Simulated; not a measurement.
# HfRb2F6, r2SCAN with spin-orbit coupling: a self-consistent calculation at fixed positions

Program: an electronic-structure code (development build), plane waves with its own PAW datasets. The cell is a known structure type with other elements put in, at an estimated volume. It was generated, and needn't be a real material.

## Input

Lengths are in Å, energies in eV and positions fractional. Keys for the starting density, mixing and convergence are left out.

```yaml
crystal:
  lattice:
    - [3.145827, 5.448729, 0.0]
    - [-3.145827, 5.448729, 0.0]
    - [0.0, 0.0, 4.923046]
  atoms:
    - { symbol: Hf, position: [0.0, 0.0, 0.0] }
    - { symbol: Rb, position: [0.3333, 0.3334, 0.692] }
    - { symbol: Rb, position: [0.6667, 0.6666, 0.308] }
    - { symbol: F, position: [0.16, 0.68, 0.198] }
    - { symbol: F, position: [0.16, 0.16, 0.198] }
    - { symbol: F, position: [0.68, 0.16, 0.198] }
    - { symbol: F, position: [0.84, 0.32, 0.802] }
    - { symbol: F, position: [0.32, 0.84, 0.802] }
    - { symbol: F, position: [0.84, 0.84, 0.802] }
kpoints:
  mp_grid: { grid: [4, 4, 4], shift: [0.0, 0.0, 0.0] }
magnetization:
  noncollinear: true
  spin_orbit: true
scf:
  occupations: { method: fermi_dirac }
hamiltonian:
  pseudopotentials: { kind: paw_fr }
  xc: r2scan
basis:
  ecutwfc: 500
```

## Result

- Free energy: -27129.2372 eV per cell, -3014.3597 eV per atom (its zero depends on the PAW datasets)
- Energy extrapolated to zero smearing: -27129.2372 eV per cell
- Valence electrons: 86
- k-points at the start of the run: 24
- Spin: spinor wavefunctions, with every site's spin moment under 0.01 μB

Electrons near each atom are the smooth valence density's integral over a sphere (radii in Å: Hf 1.40, Rb 1.40, F 0.96). The spheres may overlap, only waves up to 11 Å⁻¹ are summed, and the values aren't ionic charges.

| Atom | Electrons |
|---|---|
| Hf 1 | 24.55 |
| Rb 2 | 7.44 |
| Rb 3 | 7.44 |
| F 4 | 6.76 |
| F 5 | 6.77 |
| F 6 | 6.77 |
| F 7 | 6.76 |
| F 8 | 6.77 |
| F 9 | 6.77 |

Long-wave Fourier components of the smooth valence density, as its integral over the cell times exp(-iG·r), in electrons:

| h k l | d, Å | Re | Im |
|---|---|---|---|
| 0 1 0 | 5.449 | 23.9 | 0.00 |
| 1 0 0 | 5.449 | 23.9 | 0.00 |
| 1 1 0 | 5.449 | 23.9 | 0.00 |
| 0 0 1 | 4.923 | 29.6 | 0.00 |
| 0 1 1 | 3.653 | 23.0 | 0.00 |
| 0 1 -1 | 3.653 | 24.2 | 0.00 |
| 1 0 1 | 3.653 | 23.0 | 0.00 |
| 1 0 -1 | 3.653 | 24.2 | 0.00 |
| 1 1 1 | 3.653 | 24.2 | 0.00 |
| 1 1 -1 | 3.653 | 23.0 | 0.00 |
| 1 -1 0 | 3.146 | 15.4 | 0.00 |
| 1 2 0 | 3.146 | 15.4 | 0.00 |
| 2 1 0 | 3.146 | 15.4 | 0.00 |
| 0 2 0 | 2.724 | -3.08 | 0.00 |

This state isn't known to be the ground state.
